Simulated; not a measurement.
# K2Cu2Y2S6, r2SCAN: a self-consistent calculation at fixed positions

Program: an electronic-structure code (development build), plane waves with its own PAW datasets. The cell is a known structure type with other elements put in, then strained and with its atoms displaced. It was generated, and needn't be a real material.

## Input

Lengths are in Å, energies in eV and positions fractional. Keys for the starting density, mixing and convergence are left out.

```yaml
crystal:
  lattice:
    - [3.886955, -0.02108, 0.01536]
    - [1.983208, -7.435828, 0.118924]
    - [-0.040357, 0.155079, -10.088002]
  atoms:
    - { symbol: K, position: [0.758314, 0.512839, 0.753674] }
    - { symbol: K, position: [0.213628, 0.473032, 0.253735] }
    - { symbol: Cu, position: [0.448347, 0.07209, 0.741822] }
    - { symbol: Cu, position: [0.526575, 0.947339, 0.253207] }
    - { symbol: "Y", position: [0.006324, 0.99225, 0.000948] }
    - { symbol: "Y", position: [0.030451, 0.987521, 0.499077] }
    - { symbol: S, position: [0.082667, 0.847223, 0.748168] }
    - { symbol: S, position: [0.973106, 0.110444, 0.248144] }
    - { symbol: S, position: [0.404529, 0.244766, 0.94991] }
    - { symbol: S, position: [0.647637, 0.761931, 0.450361] }
    - { symbol: S, position: [0.626851, 0.746483, 0.04419] }
    - { symbol: S, position: [0.343436, 0.2478, 0.544753] }
kpoints:
  mp_grid: { grid: [5, 3, 2], shift: [0.0, 0.0, 0.0] }
magnetization:
  spin_polarized: false
scf:
  occupations: { method: fermi_dirac }
  lower_state_search: "off"
hamiltonian:
  pseudopotentials: { kind: paw }
  xc: r2scan
basis:
  ecutwfc: 500
```

## Result

- Free energy: -29518.4343 eV per cell, -2459.8695 eV per atom (its zero depends on the PAW datasets)
- Energy extrapolated to zero smearing: -29518.2909 eV per cell
- Valence electrons: 114
- k-points at the start of the run: 16
- Spin: not polarised

Electrons near each atom are the smooth valence density's integral over a sphere (radii in Å: K 1.40, Cu 1.40, Y 1.40, S 1.32). The spheres may overlap, only waves up to 11 Å⁻¹ are summed, and the values aren't ionic charges.

| Atom | Electrons |
|---|---|
| K 1 | 7.82 |
| K 2 | 7.80 |
| Cu 3 | 18.38 |
| Cu 4 | 18.64 |
| Y 5 | 8.89 |
| Y 6 | 8.95 |
| S 7 | 5.33 |
| S 8 | 5.50 |
| S 9 | 5.31 |
| S 10 | 5.39 |
| S 11 | 5.30 |
| S 12 | 5.31 |

Long-wave Fourier components of the smooth valence density, as its integral over the cell times exp(-iG·r), in electrons:

| h k l | d, Å | Re | Im |
|---|---|---|---|
| 0 0 1 | 10.084 | -1.32 | -0.07 |
| 0 1 0 | 7.422 | 43.9 | -0.58 |
| 0 1 -1 | 6.066 | -11.7 | 2.13 |
| 0 1 1 | 5.893 | 8.63 | -1.91 |
| 0 0 2 | 5.042 | -25.7 | -0.12 |
| 0 1 -2 | 4.231 | -7.38 | 3.90 |
| 0 1 2 | 4.113 | -9.34 | 1.23 |
| 1 1 0 | 3.770 | -25.9 | -1.60 |
| 1 0 0 | 3.750 | -19.1 | -4.55 |
| 0 2 0 | 3.711 | 31.5 | -0.17 |
| 1 1 -1 | 3.549 | 1.71 | -0.91 |
| 0 2 -1 | 3.518 | -18.9 | 3.45 |
| 1 0 1 | 3.515 | 1.24 | 1.09 |
| 1 0 -1 | 3.515 | -1.32 | 3.05 |

This state isn't known to be the ground state.
